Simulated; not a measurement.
# ScTl, PBE: a self-consistent calculation at fixed positions

Program: an electronic-structure code (development build), plane waves with its own PAW datasets. The cell is a known structure type with other elements put in, then strained and with its atoms displaced. It was generated, and needn't be a real material.

## Input

Lengths are in Å, energies in eV and positions fractional. Keys for the starting density, mixing and convergence are left out.

```yaml
crystal:
  lattice:
    - [3.826992, 0.020693, -0.073701]
    - [0.020693, 3.863153, 0.066244]
    - [-0.073701, 0.066244, 3.824369]
  atoms:
    - { symbol: Sc, position: [0.408488, 0.457277, 0.375201] }
    - { symbol: Tl, position: [0.157098, 0.925834, 0.884767] }
kpoints:
  mp_grid: { grid: [5, 5, 5], shift: [0.5, 0.5, 0.5] }
magnetization:
  spin_polarized: false
scf:
  occupations: { method: fermi_dirac }
  lower_state_search: "off"
hamiltonian:
  pseudopotentials: { kind: paw }
  xc: pbe
basis:
  ecutwfc: 420
```

## Result

- Free energy: -13579.6670 eV per cell, -6789.8335 eV per atom (its zero depends on the PAW datasets)
- Energy extrapolated to zero smearing: -13579.6368 eV per cell
- Valence electrons: 24
- k-points at the start of the run: 63
- Spin: not polarised

Electrons near each atom are the smooth valence density's integral over a sphere (radii in Å: Sc 1.40, Tl 1.40). The spheres may overlap, only waves up to 11 Å⁻¹ are summed, and the values aren't ionic charges.

| Atom | Electrons |
|---|---|
| Sc 1 | 9.44 |
| Tl 2 | 11.42 |

Long-wave Fourier components of the smooth valence density, as its integral over the cell times exp(-iG·r), in electrons:

| h k l | d, Å | Re | Im |
|---|---|---|---|
| 0 1 0 | 3.861 | 0.51 | 1.93 |
| 1 0 0 | 3.825 | -1.50 | -11.4 |
| 0 0 1 | 3.821 | 1.19 | 0.43 |
| 0 1 1 | 2.764 | 5.18 | 10.8 |
| 1 0 -1 | 2.757 | 4.84 | -7.35 |
| 1 1 0 | 2.733 | 9.17 | 1.28 |
| 1 -1 0 | 2.701 | 6.14 | -4.26 |
| 0 1 -1 | 2.670 | 10.6 | -4.26 |
| 1 0 1 | 2.652 | 6.86 | 3.95 |
| 1 -1 -1 | 2.262 | -6.96 | -1.58 |
| 1 1 -1 | 2.226 | -3.28 | -4.56 |
| 1 1 1 | 2.220 | 4.68 | -3.83 |
| 1 -1 1 | 2.154 | 1.04 | -6.90 |
| 0 2 0 | 1.931 | 5.46 | 4.82 |

This state isn't known to be the ground state.
